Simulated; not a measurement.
# OF2, a composed functional: a self-consistent calculation at fixed positions

Program: an electronic-structure code (development build), plane waves with its own PAW datasets. The system is an isolated atom, molecule or cluster in a periodic box.

## Input

Lengths are in Å, energies in eV and positions fractional. Keys for the starting density, mixing and convergence are left out.

```yaml
crystal:
  lattice:
    - [10.180674, 0.0, 0.0]
    - [0.0, 10.587204, 0.0]
    - [0.0, 0.0, 10.374066]
  atoms:
    - { symbol: O, position: [0.512292411, 0.4690898, 0.554305472], spin: 0.3333 }
    - { symbol: F, position: [0.460664776, 0.573516906, 0.517893585], spin: 0.3333 }
    - { symbol: F, position: [0.539335224, 0.426483094, 0.445694528], spin: 0.3333 }
kpoints:
  mp_grid: { grid: [1, 1, 1], shift: [0.0, 0.0, 0.0] }
magnetization:
  spin_polarized: true
scf:
  occupations: { method: gaussian, width: 0.1817 }
hamiltonian:
  pseudopotentials: { kind: paw }
  xc: { exchange: r2scan, correlation: pbe }
basis:
  ecutwfc: 500
total_charge: 1
```

## Result

- Free energy: -2168.6201 eV per cell, -722.8734 eV per atom (its zero depends on the PAW datasets)
- Energy extrapolated to zero smearing: -2168.6201 eV per cell
- Valence electrons: 19
- k-points at the start of the run: 1
- Spin: collinear
- Total spin moment of the cell: about 1.0 μB

Electrons near each atom are the smooth valence density's integral over a sphere (radii in Å: O 0.95, F 0.96). The spheres may overlap, only waves up to 11 Å⁻¹ are summed, and the values aren't ionic charges. The spin moments are the program's own, from other spheres that don't overlap.

| Atom | Electrons | Spin moment, μB |
|---|---|---|
| O 1 | 6.09 | 0.39 |
| F 2 | 6.83 | 0.15 |
| F 3 | 6.91 | 0.16 |

Long-wave Fourier components of the smooth valence density, as its integral over the cell times exp(-iG·r), in electrons:

| h k l | d, Å | Re | Im |
|---|---|---|---|
| 0 1 0 | 10.587 | -17.1 | -1.03 |
| 0 0 1 | 10.374 | -17.8 | 0.34 |
| 1 0 0 | 10.181 | -18.1 | 0.41 |
| 0 1 1 | 7.410 | 15.1 | 0.36 |
| 0 1 -1 | 7.410 | 16.9 | 1.23 |
| 1 1 0 | 7.338 | 17.8 | 0.61 |
| 1 -1 0 | 7.338 | 14.8 | -1.38 |
| 1 0 1 | 7.266 | 17.5 | -0.66 |
| 1 0 -1 | 7.266 | 16.4 | 0.06 |
| 1 1 1 | 5.991 | -16.3 | -0.16 |
| 1 1 -1 | 5.991 | -17.1 | -0.82 |
| 1 -1 1 | 5.991 | -15.2 | 1.63 |
| 1 -1 -1 | 5.991 | -12.5 | 0.49 |
| 0 2 0 | 5.294 | 12.1 | 1.85 |

This state isn't known to be the ground state.
